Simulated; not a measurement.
# SH2, a composed functional: a self-consistent calculation at fixed positions

Program: an electronic-structure code (development build), plane waves with its own PAW datasets. The system is an isolated atom, molecule or cluster in a periodic box.

## Input

Lengths are in Å, energies in eV and positions fractional. Keys for the starting density, mixing and convergence are left out.

```yaml
crystal:
  lattice:
    - [13.221504, 0.0, 0.0]
    - [0.0, 12.263667, 0.0]
    - [0.0, 0.0, 12.899875]
  atoms:
    - { symbol: S, position: [0.54086256, 0.474442023, 0.542591526] }
    - { symbol: H, position: [0.440070893, 0.504833155, 0.548956943] }
    - { symbol: H, position: [0.559929107, 0.525557977, 0.451043057] }
kpoints:
  mp_grid: { grid: [1, 1, 1], shift: [0, 0, 0] }
magnetization:
  spin_polarized: false
scf:
  occupations: { method: cold, width: 0.0328 }
hamiltonian:
  pseudopotentials: { kind: paw }
  xc:
    exchange: hjs_pbesol
    correlation: pbesol
    exx: { coeff: 0.214, omega: 0.235 }
basis:
  ecutwfc: 420
```

## Result

- Free energy: -921.3779 eV per cell, -307.1260 eV per atom (its zero depends on the PAW datasets)
- Valence electrons: 8
- k-points at the start of the run: 1
- Spin: not polarised

Electrons near each atom are the smooth valence density's integral over a sphere (radii in Å: S 1.32, H 0.66). The spheres may overlap, only waves up to 11 Å⁻¹ are summed, and the values aren't ionic charges.

| Atom | Electrons |
|---|---|
| S 1 | 5.57 |
| H 2 | 0.71 |
| H 3 | 0.73 |

Long-wave Fourier components of the smooth valence density, as its integral over the cell times exp(-iG·r), in electrons:

| h k l | d, Å | Re | Im |
|---|---|---|---|
| 1 0 0 | 13.222 | -7.38 | 1.51 |
| 0 0 1 | 12.900 | -7.38 | 1.57 |
| 0 1 0 | 12.264 | -7.51 | -0.78 |
| 1 0 1 | 9.233 | 6.59 | -2.83 |
| 1 0 -1 | 9.233 | 7.05 | 0.06 |
| 1 1 0 | 8.991 | 7.11 | -0.68 |
| 1 -1 0 | 8.991 | 6.77 | -2.13 |
| 0 1 1 | 8.888 | 7.16 | -0.75 |
| 0 1 -1 | 8.888 | 6.71 | 2.19 |
| 1 1 1 | 7.376 | -6.56 | 2.04 |
| 1 1 -1 | 7.376 | -6.56 | -0.80 |
| 1 -1 1 | 7.376 | -5.83 | 3.26 |
| 1 -1 -1 | 7.376 | -6.66 | 0.67 |
| 2 0 0 | 6.611 | 5.77 | -2.57 |

This state isn't known to be the ground state.
